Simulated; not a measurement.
# Sb2Ni2Tb2, PBE: a self-consistent calculation at fixed positions

Program: an electronic-structure code (development build), plane waves with its own PAW datasets. The cell matches entry 1537829 of the Crystallography Open Database, at 1.004 times its volume per atom.

## Input

Lengths are in Å, energies in eV and positions fractional. Keys for the starting density, mixing and convergence are left out.

```yaml
crystal:
  lattice:
    - [0.0, 6.33436885, 6.33436885]
    - [3.16718443, 0.0, 3.16718443]
    - [3.16718443, 3.16718443, 0.0]
  atoms:
    - { symbol: Sb, position: [0.0, 0.0, 0.0] }
    - { symbol: Sb, position: [0.5, 0.0, 0.0] }
    - { symbol: Ni, position: [0.125, 0.25, 0.25] }
    - { symbol: Ni, position: [0.625, 0.25, 0.25] }
    - { symbol: Tb, position: [0.25, 0.5, 0.5] }
    - { symbol: Tb, position: [0.75, 0.5, 0.5] }
kpoints:
  mp_grid: { grid: [3, 5, 5], shift: [0.0, 0.0, 0.0] }
magnetization:
  spin_polarized: true
scf:
  occupations: { method: fermi_dirac }
hamiltonian:
  pseudopotentials: { kind: paw }
  xc: pbe
basis:
  ecutwfc: 420
```

## Result

- Free energy: -44541.1112 eV per cell, -7423.5185 eV per atom (its zero depends on the PAW datasets)
- Energy extrapolated to zero smearing: -44540.9412 eV per cell
- Valence electrons: 104
- k-points at the start of the run: 24
- Spin: collinear
- Total spin moment of the cell: about 11.9 μB

Electrons near each atom are the smooth valence density's integral over a sphere (radii in Å: Sb 1.40, Ni 1.38, Tb 1.40). The spheres may overlap, only waves up to 11 Å⁻¹ are summed, and the values aren't ionic charges. The spin moments are the program's own, from other spheres that don't overlap.

| Atom | Electrons | Spin moment, μB |
|---|---|---|
| Sb 1 | 13.28 | -0.02 |
| Sb 2 | 13.28 | -0.02 |
| Ni 3 | 17.77 | 0.03 |
| Ni 4 | 17.77 | 0.03 |
| Tb 5 | 16.90 | 5.88 |
| Tb 6 | 16.90 | 5.88 |

Long-wave Fourier components of the smooth valence density, as its integral over the cell times exp(-iG·r), in electrons:

| h k l | d, Å | Re | Im |
|---|---|---|---|
| 0 1 0 | 3.657 | -5.81 | -29.7 |
| 2 1 1 | 3.657 | -5.81 | 29.7 |
| 0 0 1 | 3.657 | -5.81 | -29.7 |
| 2 0 0 | 3.657 | -5.81 | -29.7 |
| 2 0 1 | 3.167 | 14.6 | 0.00 |
| 0 1 1 | 3.167 | 14.6 | 0.00 |
| 2 1 0 | 3.167 | 14.6 | 0.00 |
| 0 1 -1 | 2.240 | 53.6 | 0.00 |
| 2 1 2 | 2.240 | 53.6 | 0.00 |
| 2 2 1 | 2.240 | 53.6 | 0.00 |
| 2 -1 0 | 2.240 | 53.6 | 0.00 |
| 4 1 1 | 2.240 | 53.6 | 0.00 |
| 2 0 -1 | 2.240 | 53.6 | 0.00 |
| 2 0 2 | 1.910 | -3.27 | 20.0 |

This state isn't known to be the ground state. An open f shell has many self-consistent states, and a run often ends in a higher one.
